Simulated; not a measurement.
# Bi4Cl4Se4, a composed functional: a self-consistent calculation at fixed positions

Program: an electronic-structure code (development build), plane waves with its own PAW datasets. The cell is a known structure type with other elements put in, then strained and with its atoms displaced. It was generated, and needn't be a real material.

## Input

Lengths are in Å, energies in eV and positions fractional. Keys for the starting density, mixing and convergence are left out.

```yaml
crystal:
  lattice:
    - [7.786728, 0.102406, -0.035497]
    - [0.131266, 10.010404, -0.103682]
    - [-0.01844, -0.042019, 4.099049]
  atoms:
    - { symbol: Bi, position: [0.107582, 0.133708, 0.192722] }
    - { symbol: Bi, position: [0.862664, 0.840616, 0.686191] }
    - { symbol: Bi, position: [0.62669, 0.347124, 0.229118] }
    - { symbol: Bi, position: [0.403213, 0.617177, 0.857546] }
    - { symbol: Cl, position: [0.509701, 0.789798, 0.25355] }
    - { symbol: Cl, position: [0.481477, 0.196439, 0.774015] }
    - { symbol: Cl, position: [0.982716, 0.700562, 0.286951] }
    - { symbol: Cl, position: [0.02744, 0.269946, 0.658837] }
    - { symbol: Se, position: [0.793357, 0.068296, 0.233233] }
    - { symbol: Se, position: [0.258144, 0.967702, 0.710133] }
    - { symbol: Se, position: [0.237952, 0.453147, 0.232613] }
    - { symbol: Se, position: [0.712495, 0.57312, 0.700255] }
kpoints:
  mp_grid: { grid: [3, 2, 5], shift: [0.0, 0.5, 0.0] }
magnetization:
  spin_polarized: false
scf:
  occupations: { method: fermi_dirac }
  lower_state_search: "off"
hamiltonian:
  pseudopotentials: { kind: paw }
  xc: { exchange: rpw86, correlation: pbe }
basis:
  ecutwfc: 420
```

## Result

- Free energy: -76320.9412 eV per cell, -6360.0784 eV per atom (its zero depends on the PAW datasets)
- Energy extrapolated to zero smearing: -76320.9245 eV per cell
- Valence electrons: 152
- k-points at the start of the run: 15
- Spin: not polarised

Electrons near each atom are the smooth valence density's integral over a sphere (radii in Å: Bi 1.40, Cl 1.28, Se 1.40). The spheres may overlap, only waves up to 11 Å⁻¹ are summed, and the values aren't ionic charges.

| Atom | Electrons |
|---|---|
| Bi 1 | 12.86 |
| Bi 2 | 12.69 |
| Bi 3 | 12.57 |
| Bi 4 | 12.86 |
| Cl 5 | 6.25 |
| Cl 6 | 6.20 |
| Cl 7 | 6.32 |
| Cl 8 | 6.37 |
| Se 9 | 15.04 |
| Se 10 | 14.89 |
| Se 11 | 14.90 |
| Se 12 | 15.05 |

Long-wave Fourier components of the smooth valence density, as the integral over the cell of the density times exp(-iG·r), in electrons:

| h k l | d, Å | Re | Im |
|---|---|---|---|
| 0 1 0 | 10.006 | 0.08 | -1.75 |
| 1 0 0 | 7.785 | -0.40 | 1.85 |
| 1 1 0 | 6.223 | 16.2 | -4.63 |
| 1 -1 0 | 6.068 | 28.0 | 3.77 |
| 0 2 0 | 5.003 | 13.8 | -12.5 |
| 1 2 0 | 4.260 | 3.56 | -13.1 |
| 1 -2 0 | 4.160 | -7.44 | -10.7 |
| 0 0 1 | 4.098 | -0.17 | -3.74 |
| 2 0 0 | 3.892 | -25.1 | -0.36 |
| 0 1 -1 | 3.820 | 22.9 | -6.84 |
| 0 1 1 | 3.766 | -30.2 | -3.57 |
| 2 1 0 | 3.660 | -25.9 | 11.7 |
| 1 0 -1 | 3.639 | -8.68 | 0.95 |
| 1 0 1 | 3.614 | -7.09 | -16.3 |

This state isn't known to be the ground state.
